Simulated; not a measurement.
# Hg6S4Cl4, PBE: a self-consistent calculation at fixed positions

Program: an electronic-structure code (development build), plane waves with its own PAW datasets. The cell matches entry 9011080 of the Crystallography Open Database, at 0.982 times its volume per atom.

## Input

Lengths are in Å, energies in eV and positions fractional. Keys for the starting density, mixing and convergence are left out.

```yaml
crystal:
  lattice:
    - [-4.446932, 4.446932, 4.446932]
    - [4.446932, -4.446932, 4.446932]
    - [4.446932, 4.446932, -4.446932]
  atoms:
    - { symbol: Hg, position: [0.25, 0.5529, 0.3029] }
    - { symbol: Hg, position: [0.75, 0.9471, 0.1971] }
    - { symbol: Hg, position: [0.3029, 0.25, 0.5529] }
    - { symbol: Hg, position: [0.1971, 0.75, 0.9471] }
    - { symbol: Hg, position: [0.5529, 0.3029, 0.25] }
    - { symbol: Hg, position: [0.9471, 0.1971, 0.75] }
    - { symbol: S, position: [0.5418, 0.5418, 0.5418] }
    - { symbol: S, position: [0.5, 0.0, 0.9582] }
    - { symbol: S, position: [0.9582, 0.5, 0.0] }
    - { symbol: S, position: [0.0, 0.9582, 0.5] }
    - { symbol: Cl, position: [0.0214, 0.0214, 0.0214] }
    - { symbol: Cl, position: [0.5, 0.0, 0.4786] }
    - { symbol: Cl, position: [0.4786, 0.5, 0.0] }
    - { symbol: Cl, position: [0.0, 0.4786, 0.5] }
kpoints:
  mp_grid: { grid: [3, 3, 3], shift: [0.0, 0.0, 0.0] }
magnetization:
  spin_polarized: false
scf:
  occupations: { method: fermi_dirac }
  lower_state_search: "off"
hamiltonian:
  pseudopotentials: { kind: paw }
  xc: pbe
basis:
  ecutwfc: 420
```

## Result

- Free energy: -90812.3454 eV per cell, -6486.5961 eV per atom (its zero depends on the PAW datasets)
- Energy extrapolated to zero smearing: -90812.3453 eV per cell
- Valence electrons: 172
- k-points at the start of the run: 4
- Spin: not polarised

Electrons near each atom are the smooth valence density's integral over a sphere (radii in Å: Hg 1.40, S 1.32, Cl 1.28). The spheres may overlap, only waves up to 11 Å⁻¹ are summed, and the values aren't ionic charges.

| Atom | Electrons |
|---|---|
| Hg 1 | 18.57 |
| Hg 2 | 18.57 |
| Hg 3 | 18.57 |
| Hg 4 | 18.57 |
| Hg 5 | 18.57 |
| Hg 6 | 18.57 |
| S 7 | 5.32 |
| S 8 | 5.32 |
| S 9 | 5.32 |
| S 10 | 5.32 |
| Cl 11 | 6.18 |
| Cl 12 | 6.18 |
| Cl 13 | 6.18 |
| Cl 14 | 6.18 |

Long-wave Fourier components of the smooth valence density, as its integral over the cell times exp(-iG·r), in electrons:

| h k l | d, Å | Re | Im |
|---|---|---|---|
| 0 0 1 | 6.289 | 0.00 | -20.9 |
| 0 1 0 | 6.289 | 0.00 | -20.9 |
| 0 1 -1 | 6.289 | 0.00 | 20.9 |
| 1 0 0 | 6.289 | 0.00 | -20.9 |
| 1 0 -1 | 6.289 | 0.00 | -20.9 |
| 1 -1 0 | 6.289 | 0.00 | 20.9 |
| 1 1 -1 | 4.447 | -20.1 | 0.00 |
| 1 -1 1 | 4.447 | -20.1 | 0.00 |
| 1 -1 -1 | 4.447 | -20.1 | 0.00 |
| 0 1 1 | 3.631 | 16.9 | 33.4 |
| 0 1 -2 | 3.631 | 16.9 | 33.4 |
| 0 2 -1 | 3.631 | -16.9 | 33.4 |
| 1 0 1 | 3.631 | 16.9 | 33.4 |
| 1 0 -2 | 3.631 | -16.9 | -33.4 |

This state isn't known to be the ground state.
